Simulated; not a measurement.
# CeAu2, r2SCAN: a self-consistent calculation at fixed positions

Program: an electronic-structure code (development build), plane waves with its own PAW datasets. The cell is a known structure type with other elements put in, at an estimated volume. It was generated, and needn't be a real material.

## Input

Lengths are in Å, energies in eV and positions fractional. Keys for the starting density, mixing and convergence are left out.

```yaml
crystal:
  lattice:
    - [0.0, 3.07528, 3.07528]
    - [3.07528, 0.0, 3.07528]
    - [3.07528, 3.07528, 0.0]
  atoms:
    - { symbol: Ce, position: [0.0, 0.0, 0.0] }
    - { symbol: Au, position: [0.25, 0.25, 0.25] }
    - { symbol: Au, position: [0.75, 0.75, 0.75] }
kpoints:
  mp_grid: { grid: [5, 5, 5], shift: [0.0, 0.0, 0.0] }
magnetization:
  spin_polarized: false
scf:
  occupations: { method: fermi_dirac }
  lower_state_search: standard
hamiltonian:
  pseudopotentials: { kind: paw }
  xc: r2scan
basis:
  ecutwfc: 500
```

## Result

- Free energy: -32915.1044 eV per cell, -10971.7015 eV per atom (its zero depends on the PAW datasets)
- Energy extrapolated to zero smearing: -32915.0358 eV per cell
- Valence electrons: 50
- k-points at the start of the run: 10
- Spin: not polarised

Electrons near each atom are the smooth valence density's integral over a sphere (radii in Å: Ce 1.40, Au 1.40). The spheres may overlap, only waves up to 11 Å⁻¹ are summed, and the values aren't ionic charges.

| Atom | Electrons |
|---|---|
| Ce 1 | 9.95 |
| Au 2 | 18.28 |
| Au 3 | 18.28 |

Long-wave Fourier components of the smooth valence density, as its integral over the cell times exp(-iG·r), in electrons:

| h k l | d, Å | Re | Im |
|---|---|---|---|
| 0 1 0 | 3.551 | 5.87 | 0.00 |
| 1 0 0 | 3.551 | 5.87 | 0.00 |
| 0 0 1 | 3.551 | 5.87 | 0.00 |
| 1 1 1 | 3.551 | 5.87 | 0.00 |
| 0 1 1 | 3.075 | -19.2 | 0.00 |
| 1 0 1 | 3.075 | -19.2 | 0.00 |
| 1 1 0 | 3.075 | -19.2 | 0.00 |
| 0 1 -1 | 2.175 | 18.2 | 0.00 |
| 1 0 -1 | 2.175 | 18.2 | 0.00 |
| 1 1 2 | 2.175 | 18.2 | 0.00 |
| 1 2 1 | 2.175 | 18.2 | 0.00 |
| 1 -1 0 | 2.175 | 18.2 | 0.00 |
| 2 1 1 | 2.175 | 18.2 | 0.00 |
| 0 1 2 | 1.855 | 0.85 | 0.00 |

This state isn't known to be the ground state.
